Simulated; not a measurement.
# Zn4Si2Br8, LDA: a self-consistent calculation at fixed positions

Program: an electronic-structure code (development build), plane waves with its own PAW datasets. The cell is a known structure type with other elements put in, then strained and with its atoms displaced. It was generated, and needn't be a real material.

## Input

Lengths are in Å, energies in eV and positions fractional. Keys for the starting density, mixing and convergence are left out.

```yaml
crystal:
  lattice:
    - [-4.608566, 4.886254, 4.285701]
    - [4.706873, -4.789364, 4.287237]
    - [4.566145, 4.746943, -4.180668]
  atoms:
    - { symbol: Zn, position: [0.38834, 0.30255, 0.39571] }
    - { symbol: Zn, position: [0.689754, 0.115097, 0.110272] }
    - { symbol: Zn, position: [0.89843, 0.975579, 0.595935] }
    - { symbol: Zn, position: [0.025054, 0.629236, 0.905208] }
    - { symbol: Si, position: [0.493521, 0.50876, 0.98598] }
    - { symbol: Si, position: [0.239926, 0.752599, 0.492697] }
    - { symbol: Br, position: [0.657412, 0.424363, 0.778742] }
    - { symbol: Br, position: [0.558843, 0.342143, 0.183819] }
    - { symbol: Br, position: [0.62754, 0.856361, 0.235577] }
    - { symbol: Br, position: [0.164463, 0.359449, 0.85913] }
    - { symbol: Br, position: [0.148762, 0.41174, 0.343222] }
    - { symbol: Br, position: [0.184349, 0.872424, 0.293626] }
    - { symbol: Br, position: [0.101322, 0.834871, 0.680137] }
    - { symbol: Br, position: [0.587988, 0.88651, 0.716552] }
kpoints:
  mp_grid: { grid: [3, 3, 3], shift: [0.0, 0.0, 0.5] }
magnetization:
  spin_polarized: false
scf:
  occupations: { method: fermi_dirac, width: 0.029 }
  lower_state_search: "off"
hamiltonian:
  pseudopotentials: { kind: paw }
  xc: lda
basis:
  ecutwfc: 420
```

## Result

- Free energy: -35750.0321 eV per cell, -2553.5737 eV per atom (its zero depends on the PAW datasets)
- Energy extrapolated to zero smearing: -35750.0281 eV per cell
- Valence electrons: 112
- k-points at the start of the run: 14
- Spin: not polarised

Electrons near each atom are the smooth valence density's integral over a sphere (radii in Å: Zn 1.40, Si 1.40, Br 1.40). The spheres may overlap, only waves up to 11 Å⁻¹ are summed, and the values aren't ionic charges.

| Atom | Electrons |
|---|---|
| Zn 1 | 11.22 |
| Zn 2 | 11.16 |
| Zn 3 | 11.19 |
| Zn 4 | 11.18 |
| Si 5 | 3.58 |
| Si 6 | 3.97 |
| Br 7 | 6.14 |
| Br 8 | 6.19 |
| Br 9 | 6.16 |
| Br 10 | 6.26 |
| Br 11 | 6.17 |
| Br 12 | 6.24 |
| Br 13 | 6.28 |
| Br 14 | 6.08 |

Long-wave Fourier components of the smooth valence density, as its integral over the cell times exp(-iG·r), in electrons:

| h k l | d, Å | Re | Im |
|---|---|---|---|
| 1 -1 0 | 6.711 | 0.14 | -2.16 |
| 0 0 1 | 6.648 | -1.06 | -1.51 |
| 1 0 0 | 6.474 | 0.24 | 0.71 |
| 0 1 0 | 6.367 | 3.06 | -2.46 |
| 0 1 -1 | 6.332 | 3.09 | 0.84 |
| 1 0 -1 | 6.222 | 1.84 | -7.59 |
| 1 -1 1 | 4.816 | -18.8 | 0.98 |
| 1 -1 -1 | 4.635 | -22.3 | -2.54 |
| 1 1 -1 | 4.285 | -11.1 | -0.70 |
| 1 0 1 | 3.860 | -3.79 | 27.7 |
| 2 -1 0 | 3.850 | -16.6 | -4.86 |
| 1 -2 1 | 3.822 | -21.4 | 3.59 |
| 0 1 1 | 3.789 | -24.5 | -1.94 |
| 1 -2 0 | 3.783 | -2.68 | 24.9 |

This state isn't known to be the ground state.
